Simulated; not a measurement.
# O8W2Co2H, a composed functional: a self-consistent calculation at fixed positions

Program: an electronic-structure code (development build), plane waves with its own PAW datasets. The cell is a crystal's, with a point defect. It was generated, and needn't be a real material.

## Input

Lengths are in Å, energies in eV and positions fractional. Keys for the starting density, mixing and convergence are left out.

```yaml
crystal:
  lattice:
    - [4.695962, 0.132512, -0.038685]
    - [0.161385, 5.684143, 0.137696]
    - [-0.041019, 0.119882, 5.002717]
  atoms:
    - { symbol: O, position: [0.255643, 0.373111, 0.396524] }
    - { symbol: O, position: [0.744732, 0.380382, 0.105571] }
    - { symbol: O, position: [0.742981, 0.620114, 0.606554] }
    - { symbol: O, position: [0.258481, 0.623353, 0.89437] }
    - { symbol: W, position: [0.00589, 0.183368, 0.242556] }
    - { symbol: W, position: [0.99886, 0.821613, 0.753476] }
    - { symbol: O, position: [0.219393, 0.110314, 0.927756] }
    - { symbol: O, position: [0.779356, 0.10717, 0.553922] }
    - { symbol: O, position: [0.779058, 0.894281, 0.073503] }
    - { symbol: O, position: [0.208997, 0.895025, 0.43166] }
    - { symbol: Co, position: [0.498587, 0.675127, 0.251334] }
    - { symbol: Co, position: [0.507681, 0.331051, 0.747313] }
    - { symbol: H, position: [0.505934, 0.042853, 0.396652] }
kpoints:
  mp_grid: { grid: [4, 3, 4], shift: [0.5, 0.0, 0.0] }
magnetization:
  spin_polarized: false
scf:
  occupations: { method: fermi_dirac }
  lower_state_search: "off"
hamiltonian:
  pseudopotentials: { kind: paw }
  xc: { exchange: r2scan, correlation: pbe }
basis:
  ecutwfc: 500
```

## Result

- Free energy: -35614.7716 eV per cell, -2739.5978 eV per atom (its zero depends on the PAW datasets)
- Energy extrapolated to zero smearing: -35614.6491 eV per cell
- Valence electrons: 111
- k-points at the start of the run: 24
- Spin: not polarised

Electrons near each atom are the smooth valence density's integral over a sphere (radii in Å: O 0.95, W 1.40, Co 1.39, H 0.66). The spheres may overlap, only waves up to 11 Å⁻¹ are summed, and the values aren't ionic charges.

| Atom | Electrons |
|---|---|
| O 1 | 5.77 |
| O 2 | 5.88 |
| O 3 | 5.74 |
| O 4 | 5.87 |
| W 5 | 13.71 |
| W 6 | 13.48 |
| O 7 | 5.78 |
| O 8 | 5.83 |
| O 9 | 5.77 |
| O 10 | 5.84 |
| Co 11 | 16.47 |
| Co 12 | 16.47 |
| H 13 | 0.43 |

Long-wave Fourier components of the smooth valence density, as its integral over the cell times exp(-iG·r), in electrons:

| h k l | d, Å | Re | Im |
|---|---|---|---|
| 0 1 0 | 5.672 | -2.86 | -0.30 |
| 0 0 1 | 4.998 | -0.52 | -0.83 |
| 1 0 0 | 4.690 | -6.25 | 0.41 |
| 0 1 1 | 3.844 | 4.35 | -0.82 |
| 1 1 0 | 3.720 | 23.3 | -0.65 |
| 0 1 -1 | 3.662 | -5.18 | 1.35 |
| 1 -1 0 | 3.517 | 22.5 | -0.31 |
| 1 0 -1 | 3.452 | 1.37 | -0.26 |
| 1 0 1 | 3.389 | 0.59 | -0.17 |
| 1 1 1 | 3.009 | -33.0 | 0.63 |
| 1 1 -1 | 2.960 | 32.7 | -1.89 |
| 1 -1 -1 | 2.938 | -33.4 | 0.22 |
| 0 2 0 | 2.836 | -17.5 | 0.53 |
| 1 -1 1 | 2.818 | 33.0 | 0.77 |

This state isn't known to be the ground state.
